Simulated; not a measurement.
# Cu2As2Mg2Zn2P2Ca, r2SCAN: a self-consistent calculation at fixed positions

Program: an electronic-structure code (development build), plane waves with its own PAW datasets. The cell is a stack of two films. It was generated, and needn't be a real material.

## Input

Lengths are in Å, energies in eV and positions fractional. Keys for the starting density, mixing and convergence are left out.

```yaml
crystal:
  lattice:
    - [6.369913, -0.07674, -0.045927]
    - [0.046952, -3.986311, 0.026221]
    - [-0.057105, -0.053287, 7.877307]
  atoms:
    - { symbol: Cu, position: [0.800163, 0.450734, 0.360339] }
    - { symbol: Cu, position: [0.746256, 0.979062, 0.11165] }
    - { symbol: As, position: [0.376126, 0.487743, 0.095405] }
    - { symbol: As, position: [0.111355, 0.97285, 0.348605] }
    - { symbol: Mg, position: [0.98055, 0.496422, 0.108732] }
    - { symbol: Mg, position: [0.527298, 0.980916, 0.32341] }
    - { symbol: Zn, position: [0.489752, 0.011454, 0.893302] }
    - { symbol: Zn, position: [0.226838, 0.974681, 0.569447] }
    - { symbol: P, position: [0.143407, 0.000184, 0.876966] }
    - { symbol: P, position: [0.626115, 0.009624, 0.596298] }
    - { symbol: Ca, position: [0.896413, 0.572794, 0.730526] }
kpoints:
  mp_grid: { grid: [3, 5, 3], shift: [0.0, 0.5, 0.5] }
magnetization:
  spin_polarized: false
scf:
  occupations: { method: fermi_dirac }
  lower_state_search: "off"
hamiltonian:
  pseudopotentials: { kind: paw }
  xc: r2scan
basis:
  ecutwfc: 500
```

## Result

- Free energy: -36832.9925 eV per cell, -3348.4539 eV per atom (its zero depends on the PAW datasets)
- Energy extrapolated to zero smearing: -36832.9216 eV per cell
- Valence electrons: 132
- k-points at the start of the run: 23
- Spin: not polarised

Electrons near each atom are the smooth valence density's integral over a sphere (radii in Å: Cu 1.40, As 1.40, Mg 1.40, Zn 1.40, P 1.39, Ca 1.40). The spheres may overlap, only waves up to 11 Å⁻¹ are summed, and the values aren't ionic charges.

| Atom | Electrons |
|---|---|
| Cu 1 | 18.40 |
| Cu 2 | 18.59 |
| As 3 | 13.98 |
| As 4 | 14.63 |
| Mg 5 | 9.24 |
| Mg 6 | 9.46 |
| Zn 7 | 11.49 |
| Zn 8 | 12.09 |
| P 9 | 4.65 |
| P 10 | 4.61 |
| Ca 11 | 8.58 |

Long-wave Fourier components of the smooth valence density, as its integral over the cell times exp(-iG·r), in electrons:

| h k l | d, Å | Re | Im |
|---|---|---|---|
| 0 0 1 | 7.876 | 5.80 | -33.1 |
| 1 0 0 | 6.368 | 2.92 | 12.5 |
| 1 0 -1 | 4.988 | -27.5 | 8.32 |
| 1 0 1 | 4.917 | 1.16 | 0.28 |
| 0 1 0 | 3.985 | 19.2 | 2.79 |
| 0 0 2 | 3.938 | -0.27 | -0.77 |
| 0 1 1 | 3.576 | -7.67 | 4.03 |
| 0 1 -1 | 3.537 | -0.59 | -3.59 |
| 1 1 0 | 3.415 | -13.2 | -7.85 |
| 1 0 -2 | 3.372 | -5.52 | -9.23 |
| 1 -1 0 | 3.342 | -18.4 | -12.9 |
| 1 0 2 | 3.328 | -8.67 | -11.0 |
| 2 0 0 | 3.184 | -9.76 | 7.55 |
| 1 1 1 | 3.138 | -7.55 | 26.2 |

This state isn't known to be the ground state.
